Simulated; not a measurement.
# Cd6Ca5EuPb6, a composed functional: a self-consistent calculation at fixed positions

Program: an electronic-structure code (development build), plane waves with its own PAW datasets. The cell is a crystal's, with a point defect. It was generated, and needn't be a real material.

## Input

Lengths are in Å, energies in eV and positions fractional. Keys for the starting density, mixing and convergence are left out.

```yaml
crystal:
  lattice:
    - [8.012411, -0.044922, -0.004536]
    - [-4.047355, 7.070307, 4.094316]
    - [-0.004491, 0.032617, 8.127027]
  atoms:
    - { symbol: Cd, position: [0.329282, 0.661365, 0.172698] }
    - { symbol: Cd, position: [0.344295, 0.662627, 0.680112] }
    - { symbol: Cd, position: [0.670686, 0.323165, 0.329296] }
    - { symbol: Cd, position: [0.655549, 0.331326, 0.824931] }
    - { symbol: Ca, position: [0.597923, 0.000848, 0.252999] }
    - { symbol: Eu, position: [0.600663, 0.997775, 0.744855], spin: 7.0 }
    - { symbol: Ca, position: [0.377917, 0.379713, 0.071151] }
    - { symbol: Ca, position: [0.403527, 0.395452, 0.555] }
    - { symbol: Ca, position: [0.997239, 0.586553, 0.440655] }
    - { symbol: Ca, position: [0.008587, 0.594507, 0.935907] }
    - { symbol: Pb, position: [0.261771, 0.986032, 0.000977] }
    - { symbol: Pb, position: [0.26307, 0.00751, 0.478466] }
    - { symbol: Pb, position: [0.712117, 0.731782, 0.120885] }
    - { symbol: Pb, position: [0.754384, 0.753963, 0.614628] }
    - { symbol: Pb, position: [0.00388, 0.252892, 0.382147] }
    - { symbol: Pb, position: [0.994997, 0.267697, 0.861794] }
    - { symbol: Cd, position: [0.007319, 0.008895, 0.24327] }
    - { symbol: Cd, position: [0.989434, 0.995942, 0.747534] }
kpoints:
  mp_grid: { grid: [3, 3, 3], shift: [0.5, 0.5, 0.0] }
magnetization:
  spin_polarized: true
scf:
  occupations: { method: gaussian, width: 0.1823 }
hamiltonian:
  pseudopotentials: { kind: paw }
  xc: { exchange: r2scan, correlation: pbesol }
basis:
  ecutwfc: 500
```

## Result

- Free energy: -139195.5117 eV per cell, -7733.0840 eV per atom (its zero depends on the PAW datasets)
- Energy extrapolated to zero smearing: -139195.4254 eV per cell
- Valence electrons: 271
- k-points at the start of the run: 14
- Spin: collinear

Electrons near each atom are the smooth valence density's integral over a sphere (radii in Å: Cd 1.40, Ca 1.40, Eu 1.40, Pb 1.40). The spheres may overlap, only waves up to 11 Å⁻¹ are summed, and the values aren't ionic charges. The spin moments are the program's own, from other spheres that don't overlap.

| Atom | Electrons | Spin moment, μB |
|---|---|---|
| Cd 1 | 18.90 | 0.01 |
| Cd 2 | 18.86 | 0.01 |
| Cd 3 | 18.87 | 0.01 |
| Cd 4 | 18.85 | 0.01 |
| Ca 5 | 8.42 | 0.00 |
| Eu 6 | 14.88 | 6.84 |
| Ca 7 | 8.45 | 0.00 |
| Ca 8 | 8.42 | 0.00 |
| Ca 9 | 8.41 | 0.00 |
| Ca 10 | 8.41 | 0.00 |
| Pb 11 | 12.17 | 0.01 |
| Pb 12 | 12.19 | 0.00 |
| Pb 13 | 12.16 | 0.00 |
| Pb 14 | 12.18 | 0.00 |
| Pb 15 | 12.21 | 0.00 |
| Pb 16 | 12.17 | 0.00 |
| Cd 17 | 18.93 | 0.00 |
| Cd 18 | 18.93 | 0.00 |

Long-wave Fourier components of the smooth valence density, as its integral over the cell times exp(-iG·r), in electrons:

| h k l | d, Å | Re | Im |
|---|---|---|---|
| 0 1 1 | 7.061 | -3.72 | 7.76 |
| 0 1 0 | 7.031 | 17.9 | -3.05 |
| 0 0 1 | 7.012 | -1.59 | 5.35 |
| 1 -1 0 | 6.995 | 5.05 | 8.28 |
| 1 0 0 | 6.928 | 3.41 | 2.75 |
| 1 -1 -1 | 5.708 | 3.35 | 4.57 |
| 1 0 1 | 5.702 | -9.64 | -7.56 |
| 1 -2 -1 | 4.462 | 3.92 | 4.18 |
| 1 -1 1 | 4.434 | -6.47 | -3.41 |
| 1 1 1 | 4.424 | -6.49 | -4.39 |
| 1 0 -1 | 4.403 | 6.06 | 0.25 |
| 0 2 1 | 4.075 | -6.03 | 5.19 |
| 1 -2 0 | 4.066 | 54.5 | -11.4 |
| 0 1 2 | 4.063 | 43.0 | 2.08 |

This state isn't known to be the ground state.
